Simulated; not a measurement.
# Bi4La2Ni2, a composed functional: a self-consistent calculation at fixed positions

Program: an electronic-structure code (development build), plane waves with its own PAW datasets. The cell is a known structure type with other elements put in, then strained and with its atoms displaced. It was generated, and needn't be a real material.

## Input

Lengths are in Å, energies in eV and positions fractional. Keys for the starting density, mixing and convergence are left out.

```yaml
crystal:
  lattice:
    - [4.378822, 0.001758, -0.006517]
    - [0.001758, 4.388013, 0.00964]
    - [-0.014006, 0.020718, 9.391074]
  atoms:
    - { symbol: Bi, position: [0.207992, 0.269916, 0.809063] }
    - { symbol: Bi, position: [0.759532, 0.766062, 0.1865] }
    - { symbol: La, position: [0.766831, 0.732209, 0.754749] }
    - { symbol: La, position: [0.25984, 0.237886, 0.236713] }
    - { symbol: Bi, position: [0.784743, 0.234209, 0.497522] }
    - { symbol: Bi, position: [0.261862, 0.758444, 0.505338] }
    - { symbol: Ni, position: [0.757838, 0.269709, 0.004767] }
    - { symbol: Ni, position: [0.270824, 0.762306, 0.008161] }
kpoints:
  mp_grid: { grid: [3, 3, 1], shift: [0, 0, 0] }
magnetization:
  spin_polarized: false
scf:
  occupations: { method: fermi_dirac, width: 0.0135 }
hamiltonian:
  pseudopotentials: { kind: paw }
  xc: { preset: r2scan0, exx: 0.1 }
basis:
  ecutwfc: 500
```

## Result

The hybrid ran on the mesh above. Its free energy and density were then corrected to a 4×4×2 mesh, by adding the change that an r2SCAN run showed between the two meshes.

- Free energy: -73859.6898 eV per cell, -9232.4612 eV per atom (its zero depends on the PAW datasets)
- Valence electrons: 118
- k-points at the start of the run: 5
- Spin: not polarised

Electrons near each atom are the smooth valence density's integral over a sphere (radii in Å: Bi 1.40, La 1.40, Ni 1.38). The spheres may overlap, only waves up to 11 Å⁻¹ are summed, and the values aren't ionic charges.

| Atom | Electrons |
|---|---|
| Bi 1 | 13.08 |
| Bi 2 | 13.06 |
| La 3 | 8.39 |
| La 4 | 8.36 |
| Bi 5 | 13.06 |
| Bi 6 | 13.06 |
| Ni 7 | 17.54 |
| Ni 8 | 17.52 |

Long-wave Fourier components of the smooth valence density, as its integral over the cell times exp(-iG·r), in electrons:

| h k l | d, Å | Re | Im |
|---|---|---|---|
| 0 0 1 | 9.391 | 18.7 | -0.99 |
| 0 0 2 | 4.696 | 24.2 | -4.21 |
| 0 1 0 | 4.388 | 0.42 | 0.13 |
| 1 0 0 | 4.379 | 4.05 | 0.23 |
| 0 1 1 | 3.982 | 4.50 | -3.30 |
| 1 0 -1 | 3.973 | -8.40 | -2.53 |
| 0 1 -1 | 3.969 | -9.10 | 3.22 |
| 1 0 1 | 3.964 | 5.42 | 3.30 |
| 0 1 2 | 3.213 | 13.2 | -1.14 |
| 1 0 -2 | 3.207 | -11.4 | -1.40 |
| 0 1 -2 | 3.199 | -11.2 | 1.74 |
| 1 0 2 | 3.198 | 7.03 | 1.56 |
| 0 0 3 | 3.130 | -5.33 | -3.74 |
| 1 1 0 | 3.101 | 19.1 | -7.23 |

This state isn't known to be the ground state.
